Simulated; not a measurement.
# PrO2, r2SCAN +U with spin-orbit coupling: a self-consistent calculation at fixed positions

Program: an electronic-structure code (development build), plane waves with its own PAW datasets. The cell is a known structure type with other elements put in, at an estimated volume. It was generated, and needn't be a real material.

## Input

Lengths are in Å, energies in eV and positions fractional. Keys for the starting density, mixing and convergence are left out.

```yaml
crystal:
  lattice:
    - [0.0, 2.71649929, 2.71649929]
    - [2.71649929, 0.0, 2.71649929]
    - [2.71649929, 2.71649929, 0.0]
  atoms:
    - { symbol: Pr, position: [0.0, 0.0, 0.0] }
    - { symbol: O, position: [0.25, 0.25, 0.25] }
    - { symbol: O, position: [0.75, 0.75, 0.75] }
kpoints:
  mp_grid: { grid: [6, 6, 6], shift: [0.0, 0.0, 0.0] }
magnetization:
  noncollinear: true
  spin_orbit: true
scf:
  occupations: { method: fermi_dirac }
hamiltonian:
  pseudopotentials: { kind: paw_fr }
  xc: r2scan
  hubbard:
    projectors: all-electron-ortho-atomic
    sites: [{ species: Pr, l: f, u_eff: 6.51 }]
basis:
  ecutwfc: 500
```

## Result

- Free energy: -8071.4781 eV per cell, -2690.4927 eV per atom (its zero depends on the PAW datasets)
- Energy extrapolated to zero smearing: -8071.4455 eV per cell
- Valence electrons: 25
- k-points at the start of the run: 112 (the crystal's symmetry wasn't imposed)
- Spin: spinor wavefunctions, with every site's spin moment under 0.01 μB

Electrons near each atom are the smooth valence density's integral over a sphere (radii in Å: Pr 1.40, O 0.95). The spheres may overlap, only waves up to 11 Å⁻¹ are summed, and the values aren't ionic charges.

| Atom | Electrons |
|---|---|
| Pr 1 | 10.42 |
| O 2 | 5.71 |
| O 3 | 5.71 |

Eigenvalues of the Hubbard occupation matrices (spin and orbital together):

- Pr 1 4f: 0.02 0.02 0.02 0.02 0.02 0.02 0.02 0.02 0.02 0.02 0.07 0.07 0.80 0.80

Long-wave Fourier components of the smooth valence density, as its integral over the cell times exp(-iG·r), in electrons:

| h k l | d, Å | Re | Im |
|---|---|---|---|
| 0 0 1 | 3.137 | 5.89 | 0.00 |
| 0 1 0 | 3.137 | 5.87 | 0.00 |
| 1 0 0 | 3.137 | 5.87 | 0.00 |
| 1 1 1 | 3.137 | 5.87 | 0.00 |
| 0 1 1 | 2.716 | -3.78 | 0.00 |
| 1 0 1 | 2.716 | -3.78 | 0.00 |
| 1 1 0 | 2.716 | -3.78 | 0.00 |
| 0 1 -1 | 1.921 | 7.77 | 0.00 |
| 1 0 -1 | 1.921 | 7.77 | 0.00 |
| 1 1 2 | 1.921 | 7.77 | 0.00 |
| 1 2 1 | 1.921 | 7.72 | 0.00 |
| 1 -1 0 | 1.921 | 7.72 | 0.00 |
| 2 1 1 | 1.921 | 7.72 | 0.00 |
| 0 1 2 | 1.638 | 0.97 | 0.00 |

A later search on this cell and these settings reached a state 496 meV per atom lower, so the state above isn't the ground state. An open f shell has many self-consistent states, and a run often ends in a higher one.
